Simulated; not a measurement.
# Zr6Si3, r2SCAN: a self-consistent calculation at fixed positions

Program: an electronic-structure code (development build), plane waves with its own PAW datasets. The system is an isolated atom, molecule or cluster in a periodic box.

## Input

Lengths are in Å, energies in eV and positions fractional. Keys for the starting density, mixing and convergence are left out.

```yaml
crystal:
  lattice:
    - [16.426357, 0.0, 0.0]
    - [0.0, 16.107896, 0.0]
    - [0.0, 0.0, 15.300295]
  atoms:
    - { symbol: Zr, position: [0.65299596, 0.447371018, 0.469442688] }
    - { symbol: Si, position: [0.549170833, 0.460403349, 0.604992424] }
    - { symbol: Zr, position: [0.554813397, 0.623407568, 0.372542636] }
    - { symbol: Zr, position: [0.613095978, 0.618823196, 0.587790995] }
    - { symbol: Si, position: [0.455794863, 0.646135531, 0.514444147] }
    - { symbol: Zr, position: [0.449279652, 0.353864469, 0.515995543] }
    - { symbol: Zr, position: [0.400252461, 0.52757764, 0.627457364] }
    - { symbol: Zr, position: [0.34700404, 0.543048266, 0.412828677] }
    - { symbol: Si, position: [0.50744081, 0.515895502, 0.492143228] }
kpoints:
  mp_grid: { grid: [1, 1, 1], shift: [0.0, 0.0, 0.0] }
magnetization:
  spin_polarized: false
scf:
  occupations: { method: fermi_dirac }
  lower_state_search: "off"
hamiltonian:
  pseudopotentials: { kind: paw }
  xc: r2scan
basis:
  ecutwfc: 500
```

## Result

- Free energy: -27067.9079 eV per cell, -3007.5453 eV per atom (its zero depends on the PAW datasets)
- Energy extrapolated to zero smearing: -27067.6827 eV per cell
- Valence electrons: 84
- k-points at the start of the run: 1
- Spin: not polarised

Electrons near each atom are the smooth valence density's integral over a sphere (radii in Å: Zr 1.40, Si 1.40). The spheres may overlap, only waves up to 11 Å⁻¹ are summed, and the values aren't ionic charges.

| Atom | Electrons |
|---|---|
| Zr 1 | 9.87 |
| Si 2 | 3.67 |
| Zr 3 | 9.87 |
| Zr 4 | 9.86 |
| Si 5 | 3.37 |
| Zr 6 | 9.80 |
| Zr 7 | 9.93 |
| Zr 8 | 9.75 |
| Si 9 | 4.04 |

Long-wave Fourier components of the smooth valence density, as its integral over the cell times exp(-iG·r), in electrons:

| h k l | d, Å | Re | Im |
|---|---|---|---|
| 1 0 0 | 16.426 | -65.0 | 1.32 |
| 0 1 0 | 16.108 | -67.6 | 10.6 |
| 0 0 1 | 15.300 | -69.6 | 1.51 |
| 1 1 0 | 11.501 | 48.5 | -8.26 |
| 1 -1 0 | 11.501 | 53.9 | 8.19 |
| 1 0 1 | 11.196 | 53.9 | -4.13 |
| 1 0 -1 | 11.196 | 53.3 | 0.25 |
| 0 1 1 | 11.094 | 58.1 | -7.91 |
| 0 1 -1 | 11.094 | 53.3 | -4.45 |
| 1 1 1 | 9.193 | -43.0 | 6.63 |
| 1 1 -1 | 9.193 | -37.0 | 4.88 |
| 1 -1 1 | 9.193 | -41.7 | 0.64 |
| 1 -1 -1 | 9.193 | -46.3 | -7.63 |
| 2 0 0 | 8.213 | 24.1 | -1.38 |

This state isn't known to be the ground state.
